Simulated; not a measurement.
# CdCrF6, r2SCAN with spin-orbit coupling: a self-consistent calculation at fixed positions

Program: an electronic-structure code (development build), plane waves with its own PAW datasets. The cell matches entry 1525283 of the Crystallography Open Database, at 1.010 times its volume per atom.

## Input

Lengths are in Å, energies in eV and positions fractional. Keys for the starting density, mixing and convergence are left out.

```yaml
crystal:
  lattice:
    - [2.578256, 4.465669, 0.0]
    - [-2.578256, 4.465669, 0.0]
    - [0.0, -2.977113, 4.706741]
  atoms:
    - { symbol: Cd, position: [0.5, 0.5, 0.5] }
    - { symbol: Cr, position: [0.0, 0.0, 0.0] }
    - { symbol: F, position: [0.22, 0.63, 0.775] }
    - { symbol: F, position: [0.925, 0.22, 0.775] }
    - { symbol: F, position: [0.63, 0.925, 0.775] }
    - { symbol: F, position: [0.78, 0.37, 0.225] }
    - { symbol: F, position: [0.075, 0.78, 0.225] }
    - { symbol: F, position: [0.37, 0.075, 0.225] }
kpoints:
  mp_grid: { grid: [4, 4, 4], shift: [0.0, 0.0, 0.5] }
magnetization:
  noncollinear: true
  spin_orbit: true
scf:
  occupations: { method: gaussian, width: 0.1087 }
hamiltonian:
  pseudopotentials: { kind: paw_fr }
  xc: r2scan
basis:
  ecutwfc: 500
```

## Result

- Free energy: -16502.2398 eV per cell, -2062.7800 eV per atom (its zero depends on the PAW datasets)
- Energy extrapolated to zero smearing: -16502.1749 eV per cell
- Valence electrons: 76
- k-points at the start of the run: 64 (the crystal's symmetry wasn't imposed)
- Spin: spinor wavefunctions, with every site's spin moment under 0.01 μB

Electrons near each atom are the smooth valence density's integral over a sphere (radii in Å: Cd 1.40, Cr 1.40, F 0.96). The spheres may overlap, only waves up to 11 Å⁻¹ are summed, and the values aren't ionic charges.

| Atom | Electrons |
|---|---|
| Cd 1 | 18.52 |
| Cr 2 | 14.80 |
| F 3 | 6.72 |
| F 4 | 6.72 |
| F 5 | 6.72 |
| F 6 | 6.72 |
| F 7 | 6.72 |
| F 8 | 6.72 |

Long-wave Fourier components of the smooth valence density, as its integral over the cell times exp(-iG·r), in electrons:

| h k l | d, Å | Re | Im |
|---|---|---|---|
| 0 0 1 | 4.707 | 0.78 | 0.00 |
| 0 1 0 | 4.258 | -0.17 | 0.00 |
| 1 0 0 | 4.258 | -0.17 | 0.00 |
| 1 1 -1 | 4.258 | -0.17 | 0.00 |
| 0 1 -1 | 3.774 | 28.5 | 0.00 |
| 1 0 -1 | 3.774 | 28.5 | 0.00 |
| 1 1 0 | 3.774 | 28.5 | 0.00 |
| 0 1 1 | 2.769 | 19.9 | 0.00 |
| 1 0 1 | 2.769 | 19.9 | 0.00 |
| 1 1 -2 | 2.769 | 19.9 | 0.00 |
| 1 -1 0 | 2.578 | 6.31 | 0.00 |
| 1 2 -1 | 2.578 | 6.31 | 0.00 |
| 2 1 -1 | 2.578 | 6.31 | 0.00 |
| 0 1 -2 | 2.387 | -6.58 | 0.00 |

A later search on this cell and these settings reached a state 206 meV per atom lower, so the state above isn't the ground state.
